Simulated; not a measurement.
# Hg2Cu2Pb2, PBE: a self-consistent calculation at fixed positions

Program: an electronic-structure code (development build), plane waves with its own PAW datasets. The cell is a known structure type with other elements put in, then strained and with its atoms displaced. It was generated, and needn't be a real material.

## Input

Lengths are in Å, energies in eV and positions fractional. Keys for the starting density, mixing and convergence are left out.

```yaml
crystal:
  lattice:
    - [4.592317, 0.074158, 0.06074]
    - [-2.231936, 4.024512, -0.04928]
    - [0.091154, -0.032769, 6.976329]
  atoms:
    - { symbol: Hg, position: [0.372196, 0.717211, 0.245056] }
    - { symbol: Hg, position: [0.669594, 0.322408, 0.77123] }
    - { symbol: Cu, position: [0.98087, 0.019995, 0.979174] }
    - { symbol: Cu, position: [0.002432, 0.96891, 0.489228] }
    - { symbol: Pb, position: [0.264617, 0.601002, 0.74451] }
    - { symbol: Pb, position: [0.676448, 0.303175, 0.251615] }
kpoints:
  mp_grid: { grid: [5, 5, 3], shift: [0.0, 0.5, 0.5] }
magnetization:
  spin_polarized: false
scf:
  occupations: { method: fermi_dirac }
  lower_state_search: "off"
hamiltonian:
  pseudopotentials: { kind: paw }
  xc: pbe
basis:
  ecutwfc: 420
```

## Result

- Free energy: -64685.1005 eV per cell, -10780.8501 eV per atom (its zero depends on the PAW datasets)
- Energy extrapolated to zero smearing: -64685.0593 eV per cell
- Valence electrons: 106
- k-points at the start of the run: 38
- Spin: not polarised

Electrons near each atom are the smooth valence density's integral over a sphere (radii in Å: Hg 1.40, Cu 1.40, Pb 1.40). The spheres may overlap, only waves up to 11 Å⁻¹ are summed, and the values aren't ionic charges.

| Atom | Electrons |
|---|---|
| Hg 1 | 18.81 |
| Hg 2 | 18.82 |
| Cu 3 | 18.18 |
| Cu 4 | 18.13 |
| Pb 5 | 12.25 |
| Pb 6 | 12.24 |

Long-wave Fourier components of the smooth valence density, as its integral over the cell times exp(-iG·r), in electrons:

| h k l | d, Å | Re | Im |
|---|---|---|---|
| 0 0 1 | 6.974 | 2.31 | 0.97 |
| 0 1 0 | 4.060 | 11.4 | -1.04 |
| 1 0 0 | 4.051 | 9.27 | 3.10 |
| 1 -1 0 | 3.941 | 2.89 | 2.02 |
| 1 0 1 | 3.532 | -7.51 | 10.7 |
| 0 1 -1 | 3.524 | -14.0 | 0.10 |
| 0 1 1 | 3.494 | 12.8 | -12.6 |
| 0 0 2 | 3.487 | -14.3 | 8.49 |
| 1 0 -1 | 3.476 | 4.82 | -3.37 |
| 1 -1 1 | 3.473 | 7.31 | 8.03 |
| 1 -1 -1 | 3.392 | -9.84 | 3.22 |
| 1 0 2 | 2.667 | 39.2 | 5.03 |
| 0 1 -2 | 2.659 | 37.0 | -2.52 |
| 1 -1 2 | 2.648 | 49.3 | 3.22 |

This state isn't known to be the ground state.
